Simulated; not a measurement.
# Ru2NiTmB2, LDA +U with spin-orbit coupling: a self-consistent calculation at fixed positions

Program: an electronic-structure code (development build), plane waves with its own PAW datasets. The cell is a crystal's, with a point defect. It was generated, and needn't be a real material.

## Input

Lengths are in Å, energies in eV and positions fractional. Keys for the starting density, mixing and convergence are left out.

```yaml
crystal:
  lattice:
    - [2.689086, 4.67833, 0.001735]
    - [-2.698859, 4.683973, 0.00805]
    - [-0.003483, 0.003116, 2.970973]
  atoms:
    - { symbol: Ru, position: [0.493244, 0.517882, 0.492923], spin: 2, spin_axis: [0.5045, -0.55714, -0.6596] }
    - { symbol: Ni, position: [0.517601, 0.007526, 0.489278], spin: 2, spin_axis: [0.5045, -0.55714, -0.6596] }
    - { symbol: Ru, position: [0.995731, 0.501338, 0.497446], spin: 2, spin_axis: [0.5045, -0.55714, -0.6596] }
    - { symbol: Tm, position: [0.003753, 0.000784, 0.988457], spin: 2, spin_axis: [0.5045, -0.55714, -0.6596] }
    - { symbol: B, position: [0.328819, 0.341186, 0.99785] }
    - { symbol: B, position: [0.661254, 0.680148, 0.00623] }
kpoints:
  mp_grid: { grid: [4, 4, 6], shift: [0.0, 0.5, 0.0] }
magnetization:
  noncollinear: true
  spin_orbit: true
scf:
  occupations: { method: fermi_dirac, width: 0.0688 }
hamiltonian:
  pseudopotentials: { kind: paw_fr }
  xc: lda
  hubbard:
    projectors: all-electron-ortho-atomic
    sites:
      - { species: Ru, l: d, u_eff: 1.25 }
      - { species: Tm, l: f, u_eff: 5.32 }
basis:
  ecutwfc: 420
```

## Result

- Free energy: -30288.9821 eV per cell, -5048.1637 eV per atom (its zero depends on the PAW datasets)
- Energy extrapolated to zero smearing: -30288.9467 eV per cell
- Valence electrons: 79
- k-points at the start of the run: 96
- Spin: spinor wavefunctions
- Total spin moment of the cell: about (-0.5, -0.9, -1.0) μB

Electrons near each atom are the smooth valence density's integral over a sphere (radii in Å: Ru 1.40, Ni 1.38, Tm 1.40, B 1.15). The spheres may overlap, only waves up to 11 Å⁻¹ are summed, and the values aren't ionic charges. The spin moments are the program's own, under a smooth weight round each atom that overlaps its neighbours', so an atom can show some of a neighbour's spin and they needn't add up to the total.

| Atom | Electrons | Spin moment (x, y, z), μB |
|---|---|---|
| Ru 1 | 15.61 | 0.00, -0.01, -0.01 |
| Ni 2 | 18.06 | 0.00, 0.00, 0.00 |
| Ru 3 | 15.63 | -0.01, -0.01, -0.01 |
| Tm 4 | 20.91 | -0.48, -0.89, -0.92 |
| B 5 | 3.04 | 0.00, 0.00, 0.00 |
| B 6 | 3.10 | 0.00, 0.00, 0.00 |

Eigenvalues of the Hubbard occupation matrices (spin and orbital together):

- Ru 1 4d: 0.61 0.61 0.69 0.70 0.72 0.72 0.78 0.79 0.83 0.84
- Ru 3 4d: 0.61 0.61 0.69 0.70 0.72 0.72 0.79 0.79 0.83 0.84
- Tm 4 4f: 0.01 0.28 1.00 1.00 1.00 1.00 1.00 1.00 1.00 1.00 1.00 1.00 1.00 1.00

Long-wave Fourier components of the smooth valence density, as its integral over the cell times exp(-iG·r), in electrons:

| h k l | d, Å | Re | Im |
|---|---|---|---|
| 1 1 0 | 4.681 | 1.21 | 0.89 |
| 0 1 0 | 4.674 | 7.21 | 0.86 |
| 1 0 0 | 4.666 | 1.18 | 1.03 |
| 0 0 1 | 2.971 | -14.5 | -0.41 |
| 1 2 0 | 2.703 | 4.26 | 3.59 |
| 2 1 0 | 2.698 | 11.8 | -4.33 |
| 1 -1 0 | 2.694 | 3.76 | 1.79 |
| 0 1 1 | 2.511 | 16.7 | 0.28 |
| 1 1 1 | 2.511 | 25.2 | 0.03 |
| 1 0 -1 | 2.507 | 25.0 | -3.68 |
| 1 1 -1 | 2.506 | 25.0 | -3.22 |
| 1 0 1 | 2.505 | 25.3 | 0.50 |
| 0 1 -1 | 2.504 | 16.5 | -1.06 |
| 2 2 0 | 2.341 | 38.1 | -5.11 |

This state isn't known to be the ground state. An open f shell has many self-consistent states, and a run often ends in a higher one.
